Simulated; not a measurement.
# EuReO6Ba2, PBE: a self-consistent calculation at fixed positions

Program: an electronic-structure code (development build), plane waves with its own PAW datasets. The cell is disordered. It was generated, and needn't be a real material.

## Input

Lengths are in Å, energies in eV and positions fractional. Keys for the starting density, mixing and convergence are left out.

```yaml
crystal:
  lattice:
    - [4.609995, -0.803084, 0.407294]
    - [1.169552, 6.038927, -0.590438]
    - [-0.050095, 0.038057, 5.580602]
  atoms:
    - { symbol: Eu, position: [0.99497, 0.47798, 0.963344] }
    - { symbol: Re, position: [0.475024, 0.425332, 0.287924] }
    - { symbol: O, position: [0.359938, 0.714641, 0.11677] }
    - { symbol: O, position: [0.266635, 0.134831, 0.914266] }
    - { symbol: O, position: [0.21863, 0.064008, 0.225281] }
    - { symbol: O, position: [0.96259, 0.224036, 0.421419] }
    - { symbol: O, position: [0.249872, 0.8649, 0.907735] }
    - { symbol: O, position: [0.582449, 0.632095, 0.77762] }
    - { symbol: Ba, position: [0.735251, 0.994017, 0.046645] }
    - { symbol: Ba, position: [0.038047, 0.775509, 0.502081] }
kpoints:
  mp_grid: { grid: [4, 3, 3], shift: [0.5, 0.0, 0.0] }
magnetization:
  spin_polarized: false
scf:
  occupations: { method: fermi_dirac }
  lower_state_search: "off"
hamiltonian:
  pseudopotentials: { kind: paw }
  xc: pbe
basis:
  ecutwfc: 420
```

## Result

- Free energy: -34917.3620 eV per cell, -3491.7362 eV per atom (its zero depends on the PAW datasets)
- Energy extrapolated to zero smearing: -34916.9135 eV per cell
- Valence electrons: 88
- k-points at the start of the run: 18
- Spin: not polarised

Electrons near each atom are the smooth valence density's integral over a sphere (radii in Å: Eu 1.40, Re 1.40, O 0.95, Ba 1.40). The spheres may overlap, only waves up to 11 Å⁻¹ are summed, and the values aren't ionic charges.

| Atom | Electrons |
|---|---|
| Eu 1 | 14.85 |
| Re 2 | 13.30 |
| O 3 | 5.61 |
| O 4 | 5.52 |
| O 5 | 5.49 |
| O 6 | 5.39 |
| O 7 | 5.59 |
| O 8 | 5.46 |
| Ba 9 | 7.60 |
| Ba 10 | 7.53 |

Long-wave Fourier components of the smooth valence density, as the integral over the cell of the density times exp(-iG·r), in electrons:

| h k l | d, Å | Re | Im |
|---|---|---|---|
| 0 1 0 | 6.153 | -8.71 | 1.76 |
| 0 0 1 | 5.541 | 20.7 | -11.2 |
| 1 0 0 | 4.683 | 4.58 | -12.6 |
| 0 1 -1 | 4.319 | 8.68 | 1.64 |
| 0 1 1 | 3.942 | -9.96 | 3.66 |
| 1 1 0 | 3.758 | 4.31 | -9.49 |
| 1 0 1 | 3.723 | -3.56 | 0.71 |
| 1 -1 0 | 3.695 | 1.37 | -2.43 |
| 1 0 -1 | 3.446 | 4.69 | -12.0 |
| 1 -1 1 | 3.255 | -11.4 | -4.41 |
| 1 1 1 | 3.120 | -6.02 | -17.2 |
| 1 1 -1 | 3.101 | -17.8 | 4.06 |
| 0 2 0 | 3.076 | 8.00 | -0.23 |
| 1 -1 -1 | 2.921 | -12.7 | 6.95 |

This state isn't known to be the ground state. Spin polarisation was switched off, and a magnetic state may lie much lower.
